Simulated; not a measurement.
# HoO2, r2SCAN: a self-consistent calculation at fixed positions

Program: an electronic-structure code (development build), plane waves with its own PAW datasets. The cell is a known structure type with other elements put in, then strained and with its atoms displaced. It was generated, and needn't be a real material.

## Input

Lengths are in Å, energies in eV and positions fractional. Keys for the starting density, mixing and convergence are left out.

```yaml
crystal:
  lattice:
    - [0.076939, 2.532968, 2.645141]
    - [2.702561, 0.06462, 2.65746]
    - [2.729895, 2.572622, 0.037285]
  atoms:
    - { symbol: Ho, position: [0.956933, 0.036259, 0.993165] }
    - { symbol: O, position: [0.261566, 0.251528, 0.276059] }
    - { symbol: O, position: [0.724357, 0.771585, 0.747122] }
kpoints:
  mp_grid: { grid: [6, 6, 6], shift: [0.0, 0.5, 0.5] }
magnetization:
  spin_polarized: true
scf:
  occupations: { method: fermi_dirac, width: 0.0119 }
hamiltonian:
  pseudopotentials: { kind: paw }
  xc: r2scan
basis:
  ecutwfc: 500
```

## Result

- Free energy: -12472.6044 eV per cell, -4157.5348 eV per atom (its zero depends on the PAW datasets)
- Energy extrapolated to zero smearing: -12472.6041 eV per cell
- Valence electrons: 33
- k-points at the start of the run: 108
- Spin: collinear
- Total spin moment of the cell: about 5.0 μB

Electrons near each atom are the smooth valence density's integral over a sphere (radii in Å: Ho 1.40, O 0.95). The spheres may overlap, only waves up to 11 Å⁻¹ are summed, and the values aren't ionic charges. The spin moments are the program's own, from other spheres that don't overlap.

| Atom | Electrons | Spin moment, μB |
|---|---|---|
| Ho 1 | 19.10 | 4.14 |
| O 2 | 5.74 | 0.39 |
| O 3 | 5.72 | 0.41 |

Long-wave Fourier components of the smooth valence density, as its integral over the cell times exp(-iG·r), in electrons:

| h k l | d, Å | Re | Im |
|---|---|---|---|
| 1 1 1 | 3.080 | 14.9 | 1.04 |
| 0 0 1 | 3.023 | 12.6 | 0.64 |
| 0 1 0 | 2.978 | 13.6 | -3.04 |
| 1 0 0 | 2.962 | 11.7 | 3.48 |
| 0 1 1 | 2.676 | 3.83 | -1.05 |
| 1 1 0 | 2.632 | 3.88 | 0.76 |
| 1 0 1 | 2.519 | 3.28 | 3.85 |
| 1 2 1 | 1.894 | 14.0 | -2.17 |
| 1 1 2 | 1.872 | 13.7 | 0.14 |
| 1 0 -1 | 1.859 | 13.5 | 2.51 |
| 2 1 1 | 1.828 | 12.9 | 2.55 |
| 0 1 -1 | 1.812 | 13.0 | -2.15 |
| 1 -1 0 | 1.798 | 12.1 | 4.40 |
| 1 2 2 | 1.630 | 6.09 | -0.52 |

This state isn't known to be the ground state. An open f shell has many self-consistent states, and a run often ends in a higher one.
